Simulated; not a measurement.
# Pd2Mn6N2, r2SCAN: a self-consistent calculation at fixed positions

Program: an electronic-structure code (development build), plane waves with its own PAW datasets. The cell is a slab in vacuum. It was generated, and needn't be a real material.

## Input

Lengths are in Å, energies in eV and positions fractional. Keys for the starting density, mixing and convergence are left out.

```yaml
crystal:
  lattice:
    - [4.00365, 0.0, 0.0]
    - [-0.002781, 3.987487, 0.0]
    - [0.0, 0.0, 23.00419989]
  atoms:
    - { symbol: Pd, position: [0.002386, 0.003869, 0.45702326] }
    - { symbol: Pd, position: [0.012403, 0.001021, 0.63050226] }
    - { symbol: Mn, position: [0.501885, 0.999142, 0.37195721] }
    - { symbol: Mn, position: [0.496907, 0.005081, 0.54313193] }
    - { symbol: Mn, position: [0.502232, 0.498741, 0.45863003] }
    - { symbol: Mn, position: [0.513803, 0.507767, 0.62944751] }
    - { symbol: Mn, position: [0.999203, 0.496764, 0.36949775] }
    - { symbol: Mn, position: [0.993215, 0.503455, 0.54610704] }
    - { symbol: "N", position: [0.504356, 0.511062, 0.37202591] }
    - { symbol: "N", position: [0.501832, 0.51046, 0.54502078] }
kpoints:
  mp_grid: { grid: [5, 5, 1], shift: [0.0, 0.5, 0.0] }
magnetization:
  spin_polarized: false
scf:
  occupations: { method: cold, width: 0.158 }
  lower_state_search: "off"
hamiltonian:
  pseudopotentials: { kind: paw }
  xc: r2scan
efield:
  axis: 3
  dipole_correction: true
basis:
  ecutwfc: 500
```

## Result

- Free energy: -38154.8904 eV per cell, -3815.4890 eV per atom (its zero depends on the PAW datasets)
- Energy extrapolated to zero smearing: -38154.8901 eV per cell
- Valence electrons: 136
- k-points at the start of the run: 13
- Spin: not polarised

Electrons near each atom are the smooth valence density's integral over a sphere (radii in Å: Pd 1.40, Mn 1.40, N 1.02). The spheres may overlap, only waves up to 11 Å⁻¹ are summed, and the values aren't ionic charges.

| Atom | Electrons |
|---|---|
| Pd 1 | 17.27 |
| Pd 2 | 17.15 |
| Mn 3 | 14.54 |
| Mn 4 | 14.69 |
| Mn 5 | 14.69 |
| Mn 6 | 14.33 |
| Mn 7 | 14.48 |
| Mn 8 | 14.68 |
| N 9 | 4.95 |
| N 10 | 5.08 |

Long-wave Fourier components of the smooth valence density, as its integral over the cell times exp(-iG·r), in electrons:

| h k l | d, Å | Re | Im |
|---|---|---|---|
| 0 0 1 | 23.004 | -111 | -0.28 |
| 0 0 2 | 11.502 | 52.6 | 0.11 |
| 0 0 3 | 7.668 | 5.21 | 0.75 |
| 0 0 4 | 5.751 | -32.3 | -2.12 |
| 0 0 5 | 4.601 | 22.8 | 3.39 |
| 1 0 0 | 4.004 | -3.81 | 0.55 |
| 0 1 0 | 3.987 | -3.75 | 0.29 |
| 1 0 1 | 3.944 | 3.66 | 2.29 |
| 1 0 -1 | 3.944 | 3.33 | -3.22 |
| 0 1 1 | 3.929 | 2.62 | 2.44 |
| 0 1 -1 | 3.929 | 3.51 | -2.68 |
| 0 0 6 | 3.834 | 5.08 | -3.77 |
| 1 0 2 | 3.781 | -2.69 | -2.69 |
| 1 0 -2 | 3.781 | -2.40 | 3.17 |

This state isn't known to be the ground state.
